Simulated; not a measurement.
# Sr2Ni2O4, PBE with spin-orbit coupling: a self-consistent calculation at fixed positions

Program: an electronic-structure code (development build), plane waves with its own PAW datasets. The cell matches entry 2002309 of the Crystallography Open Database, at 1.041 times its volume per atom.

## Input

Lengths are in Å, energies in eV and positions fractional. Keys for the starting density, mixing and convergence are left out.

```yaml
crystal:
  lattice:
    - [3.628897, 0.0, 0.0]
    - [1.814448, -8.290423, 0.0]
    - [0.0, 0.0, -3.967364]
  atoms:
    - { symbol: Sr, position: [0.331, 0.338, 0.75] }
    - { symbol: Sr, position: [0.669, 0.662, 0.25] }
    - { symbol: Ni, position: [0.061, 0.878, 0.75], spin: 2, spin_axis: [0.0, 0.0, -1.0] }
    - { symbol: Ni, position: [0.939, 0.122, 0.25], spin: -2, spin_axis: [0.0, 0.0, -1.0] }
    - { symbol: O, position: [0.945, 0.11, 0.75] }
    - { symbol: O, position: [0.055, 0.89, 0.25] }
    - { symbol: O, position: [0.181, 0.638, 0.75] }
    - { symbol: O, position: [0.819, 0.362, 0.25] }
kpoints:
  mp_grid: { grid: [5, 2, 5], shift: [0.0, 0.5, 0.5] }
magnetization:
  noncollinear: true
  spin_orbit: true
scf:
  occupations: { method: fermi_dirac }
hamiltonian:
  pseudopotentials: { kind: paw_fr }
  xc: pbe
basis:
  ecutwfc: 420
```

## Result

- Free energy: -21043.6355 eV per cell, -2630.4544 eV per atom (its zero depends on the PAW datasets)
- Energy extrapolated to zero smearing: -21043.5771 eV per cell
- Valence electrons: 80
- k-points at the start of the run: 50 (the crystal's symmetry wasn't imposed)
- Spin: spinor wavefunctions
- Total spin moment of the cell: about (-1.5, 0.3, 0.0) μB

Electrons near each atom are the smooth valence density's integral over a sphere (radii in Å: Sr 1.40, Ni 1.38, O 0.95). The spheres may overlap, only waves up to 11 Å⁻¹ are summed, and the values aren't ionic charges. The spin moments are the program's own, under a smooth weight round each atom that overlaps its neighbours', so an atom can show some of a neighbour's spin and they needn't add up to the total.

| Atom | Electrons | Spin moment (x, y, z), μB |
|---|---|---|
| Sr 1 | 8.11 | 0.00, 0.00, 0.00 |
| Sr 2 | 8.11 | 0.00, 0.00, 0.00 |
| Ni 3 | 17.87 | -0.64, 0.11, 0.00 |
| Ni 4 | 17.87 | -0.64, 0.11, 0.00 |
| O 5 | 5.63 | -0.17, 0.03, 0.00 |
| O 6 | 5.63 | -0.17, 0.03, 0.00 |
| O 7 | 5.60 | -0.04, 0.01, 0.00 |
| O 8 | 5.60 | -0.04, 0.01, 0.00 |

Long-wave Fourier components of the smooth valence density, as its integral over the cell times exp(-iG·r), in electrons:

| h k l | d, Å | Re | Im |
|---|---|---|---|
| 0 1 0 | 8.290 | 16.9 | 0.00 |
| 0 2 0 | 4.145 | -4.34 | 0.00 |
| 0 1 1 | 3.579 | -12.0 | 0.00 |
| 0 1 -1 | 3.579 | 12.0 | 0.00 |
| 1 0 0 | 3.545 | 34.7 | 0.00 |
| 1 1 0 | 3.545 | 34.7 | 0.00 |
| 1 -1 0 | 3.034 | 16.2 | 0.00 |
| 1 2 0 | 3.034 | 16.2 | 0.00 |
| 0 2 1 | 2.866 | -17.1 | 0.00 |
| 0 2 -1 | 2.866 | 17.1 | 0.00 |
| 0 3 0 | 2.764 | -5.63 | 0.00 |
| 1 0 1 | 2.643 | 21.1 | 0.00 |
| 1 0 -1 | 2.643 | -21.1 | 0.00 |
| 1 1 1 | 2.643 | -21.1 | 0.00 |

This state isn't known to be the ground state.
